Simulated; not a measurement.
# As2CaZn2, r2SCAN: a self-consistent calculation at fixed positions

Program: an electronic-structure code (development build), plane waves with its own PAW datasets. The cell is a slab in vacuum. It was generated, and needn't be a real material.

## Input

Lengths are in Å, energies in eV and positions fractional. Keys for the starting density, mixing and convergence are left out.

```yaml
crystal:
  lattice:
    - [4.122379, 0.0, 0.0]
    - [-0.067465, -7.035861, 0.0]
    - [0.0, 0.0, 19.41891257]
  atoms:
    - { symbol: As, position: [0.88927, 0.24143, 0.56228239] }
    - { symbol: As, position: [0.41054, 0.732654, 0.49580893] }
    - { symbol: Ca, position: [0.931758, 0.008975, 0.43771761] }
    - { symbol: Zn, position: [0.913164, 0.607326, 0.55414131] }
    - { symbol: Zn, position: [0.399846, 0.365411, 0.50473895] }
kpoints:
  mp_grid: { grid: [5, 3, 1], shift: [0.0, 0.5, 0.0] }
magnetization:
  spin_polarized: false
scf:
  occupations: { method: fermi_dirac }
  lower_state_search: "off"
hamiltonian:
  pseudopotentials: { kind: paw }
  xc: r2scan
efield:
  axis: 3
  dipole_correction: true
basis:
  ecutwfc: 500
```

## Result

- Free energy: -18202.3947 eV per cell, -3640.4789 eV per atom (its zero depends on the PAW datasets)
- Energy extrapolated to zero smearing: -18202.3668 eV per cell
- Valence electrons: 64
- k-points at the start of the run: 8
- Spin: not polarised

Electrons near each atom are the smooth valence density's integral over a sphere (radii in Å: As 1.40, Ca 1.40, Zn 1.40). The spheres may overlap, only waves up to 11 Å⁻¹ are summed, and the values aren't ionic charges.

| Atom | Electrons |
|---|---|
| As 1 | 14.02 |
| As 2 | 14.11 |
| Ca 3 | 8.34 |
| Zn 4 | 11.12 |
| Zn 5 | 11.22 |

Long-wave Fourier components of the smooth valence density, as its integral over the cell times exp(-iG·r), in electrons:

| h k l | d, Å | Re | Im |
|---|---|---|---|
| 0 0 1 | 19.419 | -60.7 | 5.96 |
| 0 0 2 | 9.710 | 51.7 | -10.9 |
| 0 1 0 | 7.036 | -8.27 | -1.87 |
| 0 1 1 | 6.615 | 11.9 | -4.59 |
| 0 1 -1 | 6.615 | 4.91 | 6.94 |
| 0 0 3 | 6.473 | -39.0 | 14.0 |
| 0 1 2 | 5.697 | -14.9 | 11.1 |
| 0 1 -2 | 5.697 | -2.50 | -9.75 |
| 0 0 4 | 4.855 | 25.4 | -14.9 |
| 0 1 3 | 4.764 | 16.6 | -16.5 |
| 0 1 -3 | 4.764 | 1.33 | 10.1 |
| 1 0 0 | 4.122 | 5.59 | 3.37 |
| 1 0 1 | 4.032 | -7.45 | 1.64 |
| 1 0 -1 | 4.032 | -0.46 | -6.23 |

This state isn't known to be the ground state.
